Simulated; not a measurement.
# H6Ni2, HSE06: a self-consistent calculation at fixed positions

Program: an electronic-structure code (development build), plane waves with its own PAW datasets. The cell is a known structure type with other elements put in, then strained and with its atoms displaced. It was generated, and needn't be a real material.

## Input

Lengths are in Å, energies in eV and positions fractional. Keys for the starting density, mixing and convergence are left out.

```yaml
crystal:
  lattice:
    - [3.821883, 0.025267, 0.0146]
    - [0.025267, 3.93815, 0.011836]
    - [0.0146, 0.011836, 3.835771]
  atoms:
    - { symbol: H, position: [0.253373, 0.027169, 0.421414] }
    - { symbol: H, position: [0.509214, 0.7419, 0.997039] }
    - { symbol: H, position: [0.732079, 0.000483, 0.522797] }
    - { symbol: H, position: [0.530844, 0.243185, 0.038591] }
    - { symbol: H, position: [0.024277, 0.507032, 0.732027] }
    - { symbol: H, position: [0.974328, 0.4283, 0.229501] }
    - { symbol: Ni, position: [0.997075, 0.988688, 0.969479] }
    - { symbol: Ni, position: [0.472608, 0.455713, 0.47743] }
kpoints:
  mp_grid: { grid: [3, 3, 3], shift: [0, 0, 0] }
magnetization:
  spin_polarized: false
scf:
  occupations: { method: methfessel_paxton, width: 0.0135 }
hamiltonian:
  pseudopotentials: { kind: paw }
  xc: hse06
basis:
  ecutwfc: 420
```

## Result

The hybrid ran on the mesh above. Its free energy and density were then corrected to a 5×5×5 mesh, by adding the change that a PBE run showed between the two meshes.

- Free energy: -11763.0428 eV per cell, -1470.3803 eV per atom (its zero depends on the PAW datasets)
- Valence electrons: 42
- k-points at the start of the run: 14
- Spin: not polarised

Electrons near each atom are the smooth valence density's integral over a sphere (radii in Å: H 0.66, Ni 1.38). The spheres may overlap, only waves up to 11 Å⁻¹ are summed, and the values aren't ionic charges.

| Atom | Electrons |
|---|---|
| H 1 | 0.51 |
| H 2 | 0.49 |
| H 3 | 0.50 |
| H 4 | 0.50 |
| H 5 | 0.51 |
| H 6 | 0.48 |
| Ni 7 | 17.27 |
| Ni 8 | 17.31 |

Long-wave Fourier components of the smooth valence density, as its integral over the cell times exp(-iG·r), in electrons:

| h k l | d, Å | Re | Im |
|---|---|---|---|
| 0 1 0 | 3.938 | 0.62 | -3.54 |
| 0 0 1 | 3.836 | -0.03 | 0.34 |
| 1 0 0 | 3.822 | 0.13 | -2.12 |
| 1 1 0 | 2.760 | 23.7 | 6.72 |
| 0 1 1 | 2.756 | 23.0 | 8.61 |
| 0 1 -1 | 2.739 | 25.2 | 0.55 |
| 1 -1 0 | 2.725 | 24.7 | -1.79 |
| 1 0 1 | 2.717 | 23.8 | 7.00 |
| 1 0 -1 | 2.697 | 24.8 | -1.86 |
| 1 1 1 | 2.251 | 1.23 | -3.50 |
| 1 1 -1 | 2.230 | 1.17 | -4.73 |
| 1 -1 1 | 2.223 | -0.47 | 1.14 |
| 1 -1 -1 | 2.220 | 0.28 | 0.16 |
| 0 2 0 | 1.969 | 19.6 | 7.03 |

This state isn't known to be the ground state.
